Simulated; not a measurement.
# La6Ga2, a composed functional: a self-consistent calculation at fixed positions

Program: an electronic-structure code (development build), plane waves with its own PAW datasets. The cell is a crystal's, with a point defect. It was generated, and needn't be a real material.

## Input

Lengths are in Å, energies in eV and positions fractional. Keys for the starting density, mixing and convergence are left out.

```yaml
crystal:
  lattice:
    - [11.352244, 0.090782, 0.069073]
    - [0.045391, 5.911027, -0.035847]
    - [0.034536, -0.035847, 5.813797]
  atoms:
    - { symbol: La, position: [0.018134, 0.50554, 0.52878] }
    - { symbol: La, position: [0.48646, 0.452416, 0.533186] }
    - { symbol: Ga, position: [0.264864, 0.978196, 0.454499] }
    - { symbol: La, position: [0.734974, 0.025994, 0.553903] }
    - { symbol: La, position: [0.216858, 0.424562, 0.013346] }
    - { symbol: La, position: [0.766291, 0.46596, 0.028274] }
    - { symbol: La, position: [0.982175, 0.05367, 0.988908] }
    - { symbol: Ga, position: [0.535404, 0.03005, 0.935474] }
kpoints:
  mp_grid: { grid: [2, 3, 3], shift: [0.0, 0.5, 0.5] }
magnetization:
  spin_polarized: false
scf:
  occupations: { method: methfessel_paxton, width: 0.1009 }
  lower_state_search: "off"
hamiltonian:
  pseudopotentials: { kind: paw }
  xc: { exchange: r2scan, correlation: pbe }
basis:
  ecutwfc: 500
```

## Result

- Free energy: -45159.0139 eV per cell, -5644.8767 eV per atom (its zero depends on the PAW datasets)
- Energy extrapolated to zero smearing: -45159.0141 eV per cell
- Valence electrons: 92
- k-points at the start of the run: 10
- Spin: not polarised

Electrons near each atom are the smooth valence density's integral over a sphere (radii in Å: La 1.40, Ga 1.40). The spheres may overlap, only waves up to 11 Å⁻¹ are summed, and the values aren't ionic charges.

| Atom | Electrons |
|---|---|
| La 1 | 8.09 |
| La 2 | 8.03 |
| Ga 3 | 11.53 |
| La 4 | 8.11 |
| La 5 | 8.11 |
| La 6 | 8.12 |
| La 7 | 8.17 |
| Ga 8 | 11.63 |

Long-wave Fourier components of the smooth valence density, as its integral over the cell times exp(-iG·r), in electrons:

| h k l | d, Å | Re | Im |
|---|---|---|---|
| 1 0 0 | 11.351 | -1.27 | -0.41 |
| 0 1 0 | 5.910 | 7.95 | -12.3 |
| 0 0 1 | 5.813 | 0.18 | 5.67 |
| 2 0 0 | 5.675 | -0.46 | -4.53 |
| 1 1 0 | 5.276 | -6.56 | 1.06 |
| 1 -1 0 | 5.208 | -9.91 | -1.12 |
| 1 0 1 | 5.200 | -4.71 | 4.30 |
| 1 0 -1 | 5.149 | 6.81 | 12.8 |
| 0 1 -1 | 4.170 | -1.53 | -9.47 |
| 2 1 0 | 4.126 | -3.49 | -2.99 |
| 0 1 1 | 4.119 | 1.56 | -3.97 |
| 2 0 1 | 4.086 | 10.3 | 4.28 |
| 2 -1 0 | 4.062 | -0.59 | 1.08 |
| 2 0 -1 | 4.036 | 5.02 | -13.3 |

This state isn't known to be the ground state.
